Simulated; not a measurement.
# Mn2Ga2S4Br2, r2SCAN: a self-consistent calculation at fixed positions

Program: an electronic-structure code (development build), plane waves with its own PAW datasets. The cell is a known structure type with other elements put in, at an estimated volume. It was generated, and needn't be a real material.

## Input

Lengths are in Å, energies in eV and positions fractional. Keys for the starting density, mixing and convergence are left out.

```yaml
crystal:
  lattice:
    - [0.0, 3.694791, 0.0]
    - [6.07771, -1.847396, 0.0]
    - [0.160499, 0.0, -9.19504]
  atoms:
    - { symbol: Mn, position: [0.0, 0.0, 0.5] }
    - { symbol: Ga, position: [0.291, 0.582, 0.8094] }
    - { symbol: Ga, position: [0.709, 0.418, 0.1906] }
    - { symbol: S, position: [0.924, 0.848, 0.757] }
    - { symbol: S, position: [0.076, 0.152, 0.243] }
    - { symbol: Br, position: [0.366, 0.732, 0.4299] }
    - { symbol: Br, position: [0.634, 0.268, 0.5701] }
    - { symbol: S, position: [0.36, 0.72, 0.04884] }
    - { symbol: S, position: [0.64, 0.28, 0.95116] }
    - { symbol: Mn, position: [0.0, 0.0, 0.0] }
kpoints:
  mp_grid: { grid: [5, 3, 2], shift: [0.0, 0.5, 0.0] }
magnetization:
  spin_polarized: false
scf:
  occupations: { method: methfessel_paxton, width: 0.1051 }
  lower_state_search: "off"
hamiltonian:
  pseudopotentials: { kind: paw }
  xc: r2scan
basis:
  ecutwfc: 500
```

## Result

- Free energy: -24599.4439 eV per cell, -2459.9444 eV per atom (its zero depends on the PAW datasets)
- Energy extrapolated to zero smearing: -24599.4364 eV per cell
- Valence electrons: 94
- k-points at the start of the run: 16
- Spin: not polarised

Electrons near each atom are the smooth valence density's integral over a sphere (radii in Å: Mn 1.40, Ga 1.40, S 1.32, Br 1.40). The spheres may overlap, only waves up to 11 Å⁻¹ are summed, and the values aren't ionic charges.

| Atom | Electrons |
|---|---|
| Mn 1 | 14.22 |
| Ga 2 | 11.79 |
| Ga 3 | 11.79 |
| S 4 | 5.30 |
| S 5 | 5.30 |
| Br 6 | 6.09 |
| Br 7 | 6.09 |
| S 8 | 5.28 |
| S 9 | 5.28 |
| Mn 10 | 14.26 |

Long-wave Fourier components of the smooth valence density, as its integral over the cell times exp(-iG·r), in electrons:

| h k l | d, Å | Re | Im |
|---|---|---|---|
| 0 0 1 | 9.195 | 8.43 | 0.00 |
| 0 1 0 | 6.077 | 9.41 | 0.00 |
| 0 1 1 | 5.111 | -17.9 | 0.00 |
| 0 1 -1 | 5.029 | 3.14 | 0.00 |
| 0 0 2 | 4.598 | 13.9 | 0.00 |
| 0 1 2 | 3.698 | 20.8 | 0.00 |
| 0 1 -2 | 3.636 | 38.9 | 0.00 |
| 1 0 0 | 3.535 | 14.3 | 0.00 |
| 1 -1 0 | 3.535 | 14.3 | 0.00 |
| 1 -1 -1 | 3.305 | 9.47 | 0.00 |
| 1 0 1 | 3.305 | 9.48 | 0.00 |
| 1 0 -1 | 3.294 | -11.8 | 0.00 |
| 1 -1 1 | 3.294 | -11.8 | 0.00 |
| 0 0 3 | 3.065 | -15.3 | 0.00 |

This state isn't known to be the ground state.
